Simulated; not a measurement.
# Sn3Rh3Tm3, PBE: a self-consistent calculation at fixed positions

Program: an electronic-structure code (development build), plane waves with its own PAW datasets. The cell is strained, with displaced atoms. It was generated, and needn't be a real material.

## Input

Lengths are in Å, energies in eV and positions fractional. Keys for the starting density, mixing and convergence are left out.

```yaml
crystal:
  lattice:
    - [3.756289, 6.519058, 0.014375]
    - [-3.77835, 6.531794, 0.015095]
    - [-0.000353, 0.00833, 3.676277]
  atoms:
    - { symbol: Sn, position: [0.732948, 0.260212, 0.491228] }
    - { symbol: Sn, position: [0.261896, 0.99927, 0.506624] }
    - { symbol: Sn, position: [0.001602, 0.734059, 0.51079] }
    - { symbol: Rh, position: [0.334429, 0.32186, 0.460821] }
    - { symbol: Rh, position: [0.656523, 0.661739, 0.497853] }
    - { symbol: Tm, position: [0.399608, 0.612846, 0.999157] }
    - { symbol: Tm, position: [0.600268, 0.991712, 0.982154] }
    - { symbol: Tm, position: [0.009569, 0.395521, 0.003103] }
    - { symbol: Rh, position: [0.006547, 0.982348, 0.977828] }
kpoints:
  mp_grid: { grid: [3, 3, 5], shift: [0.0, 0.5, 0.0] }
magnetization:
  spin_polarized: false
scf:
  occupations: { method: fermi_dirac }
  lower_state_search: "off"
hamiltonian:
  pseudopotentials: { kind: paw }
  xc: pbe
basis:
  ecutwfc: 420
```

## Result

- Free energy: -76021.8482 eV per cell, -8446.8720 eV per atom (its zero depends on the PAW datasets)
- Energy extrapolated to zero smearing: -76021.2655 eV per cell
- Valence electrons: 162
- k-points at the start of the run: 23
- Spin: not polarised

Electrons near each atom are the smooth valence density's integral over a sphere (radii in Å: Sn 1.40, Rh 1.40, Tm 1.40). The spheres may overlap, only waves up to 11 Å⁻¹ are summed, and the values aren't ionic charges.

| Atom | Electrons |
|---|---|
| Sn 1 | 12.40 |
| Sn 2 | 12.52 |
| Sn 3 | 12.49 |
| Rh 4 | 16.32 |
| Rh 5 | 16.33 |
| Tm 6 | 21.02 |
| Tm 7 | 21.00 |
| Tm 8 | 20.98 |
| Rh 9 | 16.50 |

Long-wave Fourier components of the smooth valence density, as its integral over the cell times exp(-iG·r), in electrons:

| h k l | d, Å | Re | Im |
|---|---|---|---|
| 0 1 0 | 6.535 | -0.84 | 2.89 |
| 1 1 0 | 6.525 | -3.28 | -1.57 |
| 1 0 0 | 6.516 | -3.82 | -2.53 |
| 1 2 0 | 3.773 | 4.87 | 22.7 |
| 1 -1 0 | 3.767 | 3.30 | 16.6 |
| 2 1 0 | 3.762 | 1.91 | -11.1 |
| 0 0 1 | 3.676 | 11.6 | 0.77 |
| 0 2 0 | 3.267 | 13.6 | 2.10 |
| 2 2 0 | 3.263 | 20.0 | -2.28 |
| 2 0 0 | 3.258 | 19.4 | -4.24 |
| 1 1 1 | 3.209 | 4.71 | 1.50 |
| 0 1 1 | 3.207 | 1.70 | 8.25 |
| 1 0 1 | 3.205 | 3.65 | 0.46 |
| 0 1 -1 | 3.201 | 9.58 | -2.20 |

This state isn't known to be the ground state.
